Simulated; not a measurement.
# NaBe15O16, PBE +U: a self-consistent calculation at fixed positions

Program: an electronic-structure code (development build), plane waves with its own PAW datasets. The cell is a crystal's, with a point defect. It was generated, and needn't be a real material.

## Input

Lengths are in Å, energies in eV and positions fractional. Keys for the starting density, mixing and convergence are left out.

```yaml
crystal:
  lattice:
    - [5.46285399, 0.0, 0.0]
    - [-2.73142699, 4.73097033, 0.0]
    - [0.0, 0.0, 8.82250919]
  atoms:
    - { symbol: Na, position: [0.155774669, 0.844225331, 0.003953795] }
    - { symbol: Be, position: [0.166666667, 0.833333333, 0.5] }
    - { symbol: Be, position: [0.155774669, 0.311549339, 0.003953795] }
    - { symbol: Be, position: [0.166666667, 0.333333333, 0.5] }
    - { symbol: Be, position: [0.688450661, 0.844225331, 0.003953795] }
    - { symbol: Be, position: [0.666666667, 0.833333333, 0.5] }
    - { symbol: Be, position: [0.666666667, 0.333333333, 0.0] }
    - { symbol: Be, position: [0.666666667, 0.333333333, 0.5] }
    - { symbol: Be, position: [0.333333333, 0.666666667, 0.25] }
    - { symbol: Be, position: [0.333333333, 0.666666667, 0.737667601] }
    - { symbol: Be, position: [0.333333333, 0.166666667, 0.25] }
    - { symbol: Be, position: [0.333333333, 0.166666667, 0.75] }
    - { symbol: Be, position: [0.833333333, 0.666666667, 0.25] }
    - { symbol: Be, position: [0.833333333, 0.666666667, 0.75] }
    - { symbol: Be, position: [0.833333333, 0.166666667, 0.25] }
    - { symbol: Be, position: [0.833333333, 0.166666667, 0.75] }
    - { symbol: O, position: [0.166666667, 0.833333333, 0.1895] }
    - { symbol: O, position: [0.166666667, 0.833333333, 0.6895] }
    - { symbol: O, position: [0.166666667, 0.333333333, 0.1895] }
    - { symbol: O, position: [0.166666667, 0.333333333, 0.6895] }
    - { symbol: O, position: [0.666666667, 0.833333333, 0.1895] }
    - { symbol: O, position: [0.666666667, 0.833333333, 0.6895] }
    - { symbol: O, position: [0.666666667, 0.333333333, 0.1895] }
    - { symbol: O, position: [0.666666667, 0.333333333, 0.6895] }
    - { symbol: O, position: [0.333333333, 0.666666667, 0.4395] }
    - { symbol: O, position: [0.333333333, 0.666666667, 0.9395], spin: 1.0 }
    - { symbol: O, position: [0.333333333, 0.166666667, 0.4395] }
    - { symbol: O, position: [0.333333333, 0.166666667, 0.9395] }
    - { symbol: O, position: [0.833333333, 0.666666667, 0.4395] }
    - { symbol: O, position: [0.833333333, 0.666666667, 0.9395] }
    - { symbol: O, position: [0.833333333, 0.166666667, 0.4395] }
    - { symbol: O, position: [0.833333333, 0.166666667, 0.9395] }
kpoints:
  mp_grid: { grid: [4, 4, 2], shift: [0.0, 0.0, 0.5] }
magnetization:
  spin_polarized: true
scf:
  occupations: { method: fermi_dirac }
hamiltonian:
  pseudopotentials: { kind: paw }
  xc: pbe
  hubbard:
    projectors: all-electron-ortho-atomic
    sites: [{ species: O, l: p, u_eff: 8.71 }]
basis:
  ecutwfc: 420
```

## Result

- Free energy: -11965.7915 eV per cell, -373.9310 eV per atom (its zero depends on the PAW datasets)
- Energy extrapolated to zero smearing: -11965.7915 eV per cell
- Valence electrons: 135
- k-points at the start of the run: 10
- Spin: collinear
- Total spin moment of the cell: about 1.0 μB

Electrons near each atom are the smooth valence density's integral over a sphere (radii in Å: Na 1.40, Be 1.31, O 0.95). The spheres may overlap, only waves up to 11 Å⁻¹ are summed, and the values aren't ionic charges. The spin moments are the program's own, from other spheres that don't overlap.

| Atom | Electrons | Spin moment, μB |
|---|---|---|
| Na 1 | 12.71 | 0.02 |
| Be 2 | 4.14 | 0.00 |
| Be 3 | 4.17 | 0.00 |
| Be 4 | 4.14 | 0.00 |
| Be 5 | 4.17 | 0.00 |
| Be 6 | 4.14 | 0.00 |
| Be 7 | 4.15 | 0.00 |
| Be 8 | 4.14 | 0.00 |
| Be 9 | 4.14 | 0.00 |
| Be 10 | 4.15 | 0.00 |
| Be 11 | 4.15 | 0.00 |
| Be 12 | 4.14 | 0.00 |
| Be 13 | 4.15 | 0.00 |
| Be 14 | 4.14 | 0.00 |
| Be 15 | 4.14 | 0.00 |
| Be 16 | 4.13 | 0.00 |
| O 17 | 6.06 | 0.00 |
| O 18 | 6.01 | 0.00 |
| O 19 | 6.01 | 0.00 |
| O 20 | 6.01 | 0.00 |
| O 21 | 6.01 | 0.00 |
| O 22 | 6.01 | 0.00 |
| O 23 | 6.00 | 0.00 |
| O 24 | 6.00 | 0.00 |
| O 25 | 6.00 | 0.00 |
| O 26 | 5.61 | 0.74 |
| O 27 | 6.00 | 0.00 |
| O 28 | 6.06 | 0.02 |
| O 29 | 6.00 | 0.00 |
| O 30 | 6.06 | 0.02 |
| O 31 | 6.00 | 0.00 |
| O 32 | 6.02 | 0.00 |

Long-wave Fourier components of the smooth valence density, as its integral over the cell times exp(-iG·r), in electrons:

| h k l | d, Å | Re | Im |
|---|---|---|---|
| 0 0 1 | 8.822 | 6.75 | -0.41 |
| 0 1 0 | 4.731 | 4.13 | 5.27 |
| 1 0 0 | 4.731 | 4.13 | -5.27 |
| 1 -1 0 | 4.731 | -2.15 | -6.82 |
| 0 0 2 | 4.411 | 6.50 | -0.74 |
| 0 1 1 | 4.169 | 4.38 | 5.02 |
| 0 1 -1 | 4.169 | 3.74 | 5.22 |
| 1 0 1 | 4.169 | 3.74 | -5.22 |
| 1 0 -1 | 4.169 | 4.38 | -5.02 |
| 1 -1 1 | 4.169 | -2.14 | -6.48 |
| 1 -1 -1 | 4.169 | -2.01 | -6.81 |
| 0 1 2 | 3.226 | 4.27 | 4.90 |
| 0 1 -2 | 3.226 | 3.17 | 5.01 |
| 1 0 2 | 3.226 | 3.17 | -5.01 |

This state isn't known to be the ground state.
